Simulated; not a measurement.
# Bi2AuZr, r2SCAN: a self-consistent calculation at fixed positions

Program: an electronic-structure code (development build), plane waves with its own PAW datasets. The cell is a known structure type with other elements put in, then strained and with its atoms displaced. It was generated, and needn't be a real material.

## Input

Lengths are in Å, energies in eV and positions fractional. Keys for the starting density, mixing and convergence are left out.

```yaml
crystal:
  lattice:
    - [0.059892, 3.58186, 3.772789]
    - [3.75254, 0.077342, 3.755339]
    - [3.724511, 3.536382, 0.10537]
  atoms:
    - { symbol: Bi, position: [0.760299, 0.712709, 0.77525] }
    - { symbol: Au, position: [0.525154, 0.520357, 0.487527] }
    - { symbol: Zr, position: [0.270672, 0.298833, 0.208018] }
    - { symbol: Bi, position: [0.998516, 0.038535, 0.04918] }
kpoints:
  mp_grid: { grid: [4, 4, 4], shift: [0.5, 0.5, 0.0] }
magnetization:
  spin_polarized: false
scf:
  occupations: { method: fermi_dirac, width: 0.0326 }
  lower_state_search: "off"
hamiltonian:
  pseudopotentials: { kind: paw }
  xc: r2scan
basis:
  ecutwfc: 500
```

## Result

- Free energy: -42179.7169 eV per cell, -10544.9292 eV per atom (its zero depends on the PAW datasets)
- Energy extrapolated to zero smearing: -42179.7096 eV per cell
- Valence electrons: 61
- k-points at the start of the run: 32
- Spin: not polarised

Electrons near each atom are the smooth valence density's integral over a sphere (radii in Å: Bi 1.40, Au 1.40, Zr 1.40). The spheres may overlap, only waves up to 11 Å⁻¹ are summed, and the values aren't ionic charges.

| Atom | Electrons |
|---|---|
| Bi 1 | 12.91 |
| Au 2 | 17.87 |
| Zr 3 | 9.86 |
| Bi 4 | 13.05 |

Long-wave Fourier components of the smooth valence density, as its integral over the cell times exp(-iG·r), in electrons:

| h k l | d, Å | Re | Im |
|---|---|---|---|
| 1 1 1 | 4.300 | -3.92 | -5.09 |
| 1 0 0 | 4.210 | -4.36 | 4.97 |
| 0 1 0 | 4.177 | -9.23 | 1.94 |
| 0 0 1 | 4.139 | -0.85 | -1.69 |
| 1 1 0 | 3.709 | 6.62 | -4.62 |
| 0 1 1 | 3.708 | 5.15 | -6.19 |
| 1 0 1 | 3.519 | 6.31 | -2.74 |
| 1 2 1 | 2.654 | 25.7 | -8.90 |
| 2 1 1 | 2.597 | 26.3 | -8.75 |
| 1 0 -1 | 2.592 | 27.2 | -1.58 |
| 1 1 2 | 2.563 | 25.4 | -6.70 |
| 1 -1 0 | 2.542 | 27.0 | 0.26 |
| 0 1 -1 | 2.511 | 25.7 | -1.69 |
| 2 2 1 | 2.264 | -6.83 | 2.50 |

This state isn't known to be the ground state.
